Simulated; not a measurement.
# K2Ta2Se8Pd4, r2SCAN: a self-consistent calculation at fixed positions

Program: an electronic-structure code (development build), plane waves with its own PAW datasets. The cell is a known structure type with other elements put in, at an estimated volume. It was generated, and needn't be a real material.

## Input

Lengths are in Å, energies in eV and positions fractional. Keys for the starting density, mixing and convergence are left out.

```yaml
crystal:
  lattice:
    - [-7.597019, 0.0, 0.0]
    - [0.0, 0.0, 5.587386]
    - [0.0, 9.334717, 2.793693]
  atoms:
    - { symbol: K, position: [0.75, 0.4585, 0.362] }
    - { symbol: K, position: [0.25, 0.8205, 0.638] }
    - { symbol: Ta, position: [0.75, 0.9982, 0.77926] }
    - { symbol: Ta, position: [0.25, 0.77746, 0.22074] }
    - { symbol: Se, position: [0.75, 0.64814, 0.99196] }
    - { symbol: Se, position: [0.25, 0.6401, 0.00804] }
    - { symbol: Pd, position: [0.75, 0.47267, 0.78263] }
    - { symbol: Pd, position: [0.25, 0.2553, 0.21737] }
    - { symbol: Se, position: [0.00575, 0.24472, 0.782] }
    - { symbol: Se, position: [0.99425, 0.02672, 0.218] }
    - { symbol: Se, position: [0.49425, 0.24472, 0.782] }
    - { symbol: Se, position: [0.50575, 0.02672, 0.218] }
    - { symbol: Pd, position: [0.0, 0.91155, 0.0] }
    - { symbol: Pd, position: [0.5, 0.91155, 0.0] }
    - { symbol: Se, position: [0.75, 0.85879, 0.57522] }
    - { symbol: Se, position: [0.25, 0.43401, 0.42478] }
kpoints:
  mp_grid: { grid: [3, 4, 2], shift: [0.0, 0.0, 0.5] }
magnetization:
  spin_polarized: false
scf:
  occupations: { method: gaussian, width: 0.0355 }
  lower_state_search: "off"
hamiltonian:
  pseudopotentials: { kind: paw }
  xc: r2scan
basis:
  ecutwfc: 500
```

## Result

- Free energy: -94752.0498 eV per cell, -5922.0031 eV per atom (its zero depends on the PAW datasets)
- Energy extrapolated to zero smearing: -94752.0452 eV per cell
- Valence electrons: 244
- k-points at the start of the run: 8
- Spin: not polarised

Electrons near each atom are the smooth valence density's integral over a sphere (radii in Å: K 1.40, Ta 1.40, Se 1.40, Pd 1.40). The spheres may overlap, only waves up to 11 Å⁻¹ are summed, and the values aren't ionic charges.

| Atom | Electrons |
|---|---|
| K 1 | 7.80 |
| K 2 | 7.80 |
| Ta 3 | 11.66 |
| Ta 4 | 11.66 |
| Se 5 | 15.37 |
| Se 6 | 15.37 |
| Pd 7 | 17.69 |
| Pd 8 | 17.70 |
| Se 9 | 15.41 |
| Se 10 | 15.41 |
| Se 11 | 15.41 |
| Se 12 | 15.41 |
| Pd 13 | 17.65 |
| Pd 14 | 17.65 |
| Se 15 | 15.26 |
| Se 16 | 15.26 |

Long-wave Fourier components of the smooth valence density, as its integral over the cell times exp(-iG·r), in electrons:

| h k l | d, Å | Re | Im |
|---|---|---|---|
| 0 0 1 | 9.335 | 50.3 | 0.00 |
| 1 0 1 | 5.892 | -53.3 | 0.00 |
| 1 0 -1 | 5.892 | 53.3 | 0.00 |
| 0 1 0 | 5.353 | 26.0 | 7.43 |
| 0 1 1 | 5.353 | 26.0 | 7.43 |
| 0 0 2 | 4.667 | -24.4 | 0.00 |
| 1 1 0 | 4.376 | -12.3 | 6.57 |
| 1 1 1 | 4.376 | 12.3 | -6.57 |
| 1 -1 0 | 4.376 | 12.3 | 6.57 |
| 1 -1 -1 | 4.376 | -12.3 | -6.57 |
| 0 1 2 | 4.157 | 12.4 | 34.6 |
| 0 1 -1 | 4.157 | 12.4 | 34.6 |
| 1 0 2 | 3.977 | -10.6 | 0.00 |
| 1 0 -2 | 3.977 | 10.6 | 0.00 |

This state isn't known to be the ground state.
